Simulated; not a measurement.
# MgGe6, a composed functional: a self-consistent calculation at fixed positions

Program: an electronic-structure code (development build), plane waves with its own PAW datasets. The cell is a known structure type with other elements put in, then strained and with its atoms displaced. It was generated, and needn't be a real material.

## Input

Lengths are in Å, energies in eV and positions fractional. Keys for the starting density, mixing and convergence are left out.

```yaml
crystal:
  lattice:
    - [5.070912, 0.043996, 0.005519]
    - [0.043996, 5.090093, -0.040595]
    - [0.005519, -0.040595, 5.003287]
  atoms:
    - { symbol: Mg, position: [0.002044, 0.9974, 0.002311] }
    - { symbol: Ge, position: [0.491057, 0.507165, 0.22587] }
    - { symbol: Ge, position: [0.470388, 0.491683, 0.811591] }
    - { symbol: Ge, position: [0.208746, 0.504104, 0.49759] }
    - { symbol: Ge, position: [0.79776, 0.509666, 0.483814] }
    - { symbol: Ge, position: [0.482206, 0.205497, 0.510615] }
    - { symbol: Ge, position: [0.492327, 0.800397, 0.497446] }
kpoints:
  mp_grid: { grid: [2, 2, 2], shift: [0, 0, 0] }
magnetization:
  spin_polarized: false
scf:
  occupations: { method: fermi_dirac }
hamiltonian:
  pseudopotentials: { kind: paw }
  xc:
    exchange: pbe
    correlation: pbe
    exx: [{ coeff: 0.346, omega: 1.194 }, { coeff: 0.079 }]
basis:
  ecutwfc: 420
```

## Result

The hybrid ran on the mesh above. Its free energy and density were then corrected to a 4×4×4 mesh, by adding the change that a PBE run showed between the two meshes.

- Free energy: -27673.1716 eV per cell, -3953.3102 eV per atom (its zero depends on the PAW datasets)
- Valence electrons: 94
- k-points at the start of the run: 8
- Spin: not polarised

Electrons near each atom are the smooth valence density's integral over a sphere (radii in Å: Mg 1.40, Ge 1.40). The spheres may overlap, only waves up to 11 Å⁻¹ are summed, and the values aren't ionic charges.

| Atom | Electrons |
|---|---|
| Mg 1 | 8.81 |
| Ge 2 | 15.12 |
| Ge 3 | 14.38 |
| Ge 4 | 15.03 |
| Ge 5 | 14.38 |
| Ge 6 | 14.66 |
| Ge 7 | 14.67 |

Long-wave Fourier components of the smooth valence density, as its integral over the cell times exp(-iG·r), in electrons:

| h k l | d, Å | Re | Im |
|---|---|---|---|
| 0 1 0 | 5.089 | -32.4 | 0.96 |
| 1 0 0 | 5.070 | -32.5 | -5.07 |
| 0 0 1 | 5.003 | -33.0 | -1.68 |
| 1 1 0 | 3.623 | 15.5 | 2.64 |
| 0 1 -1 | 3.597 | 15.1 | -2.79 |
| 1 0 1 | 3.565 | 19.6 | 0.74 |
| 1 -1 0 | 3.561 | 17.6 | 1.59 |
| 1 0 -1 | 3.557 | 15.2 | 1.12 |
| 0 1 1 | 3.539 | 18.8 | 1.09 |
| 1 1 -1 | 2.948 | 27.2 | 1.66 |
| 1 1 1 | 2.921 | 19.9 | 0.08 |
| 1 -1 1 | 2.919 | 21.4 | 0.42 |
| 1 -1 -1 | 2.884 | 21.8 | 1.43 |
| 0 2 0 | 2.545 | 27.1 | -0.64 |

This state isn't known to be the ground state.
